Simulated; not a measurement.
# Eu2Ge2S8Cd2, r2SCAN: a self-consistent calculation at fixed positions

Program: an electronic-structure code (development build), plane waves with its own PAW datasets. The cell is a crystal's, with a point defect. It was generated, and needn't be a real material.

## Input

Lengths are in Å, energies in eV and positions fractional. Keys for the starting density, mixing and convergence are left out.

```yaml
crystal:
  lattice:
    - [-10.18274, -0.186048, 0.399594]
    - [-0.217365, -5.312674, 2.990013]
    - [-0.032954, 5.486772, 3.265488]
  atoms:
    - { symbol: Eu, position: [0.991497, 0.996403, 0.995091] }
    - { symbol: Eu, position: [0.490784, 0.042071, 0.017644] }
    - { symbol: Ge, position: [0.739203, 0.731743, 0.272676] }
    - { symbol: S, position: [0.251693, 0.315292, 0.750413] }
    - { symbol: Cd, position: [0.748017, 0.402147, 0.716576] }
    - { symbol: Cd, position: [0.238187, 0.732115, 0.405542] }
    - { symbol: S, position: [0.923252, 0.558527, 0.083742] }
    - { symbol: S, position: [0.076394, 0.078799, 0.528706] }
    - { symbol: S, position: [0.589707, 0.540066, 0.072164] }
    - { symbol: S, position: [0.422486, 0.079103, 0.539272] }
    - { symbol: S, position: [0.747371, 0.081919, 0.270954] }
    - { symbol: S, position: [0.251627, 0.280904, 0.092366] }
    - { symbol: S, position: [0.756026, 0.819437, 0.68394] }
    - { symbol: Ge, position: [0.242787, 0.696144, 0.826471] }
kpoints:
  mp_grid: { grid: [2, 4, 3], shift: [0.5, 0.5, 0.0] }
magnetization:
  spin_polarized: false
scf:
  occupations: { method: fermi_dirac }
  lower_state_search: standard
hamiltonian:
  pseudopotentials: { kind: paw }
  xc: r2scan
basis:
  ecutwfc: 500
```

## Result

- Free energy: -49942.8809 eV per cell, -3567.3486 eV per atom (its zero depends on the PAW datasets)
- Energy extrapolated to zero smearing: -49942.7338 eV per cell
- Valence electrons: 150
- k-points at the start of the run: 12
- Spin: not polarised

Electrons near each atom are the smooth valence density's integral over a sphere (radii in Å: Eu 1.40, Ge 1.40, S 1.32, Cd 1.40). The spheres may overlap, only waves up to 11 Å⁻¹ are summed, and the values aren't ionic charges.

| Atom | Electrons |
|---|---|
| Eu 1 | 14.59 |
| Eu 2 | 14.63 |
| Ge 3 | 13.69 |
| S 4 | 5.55 |
| Cd 5 | 18.67 |
| Cd 6 | 18.77 |
| S 7 | 5.44 |
| S 8 | 5.30 |
| S 9 | 5.57 |
| S 10 | 5.33 |
| S 11 | 5.50 |
| S 12 | 5.41 |
| S 13 | 5.29 |
| Ge 14 | 13.15 |

Long-wave Fourier components of the smooth valence density, as its integral over the cell times exp(-iG·r), in electrons:

| h k l | d, Å | Re | Im |
|---|---|---|---|
| 1 0 0 | 10.153 | 1.20 | 0.22 |
| 0 0 1 | 5.531 | 13.9 | 4.29 |
| 0 1 -1 | 5.391 | -6.77 | 3.49 |
| 0 1 0 | 5.271 | 7.83 | 19.2 |
| 2 0 0 | 5.077 | -39.5 | -2.61 |
| 1 0 1 | 4.966 | 0.61 | 6.92 |
| 1 1 0 | 4.854 | 12.9 | -3.23 |
| 1 1 -1 | 4.839 | -19.2 | -10.6 |
| 1 0 -1 | 4.755 | -1.96 | 3.22 |
| 1 -1 1 | 4.687 | 20.3 | -13.4 |
| 1 -1 0 | 4.521 | -12.2 | -14.0 |
| 2 0 1 | 3.840 | 31.2 | -4.61 |
| 2 1 0 | 3.827 | 43.4 | -21.6 |
| 2 1 -1 | 3.769 | 28.1 | -1.16 |

This state isn't known to be the ground state.
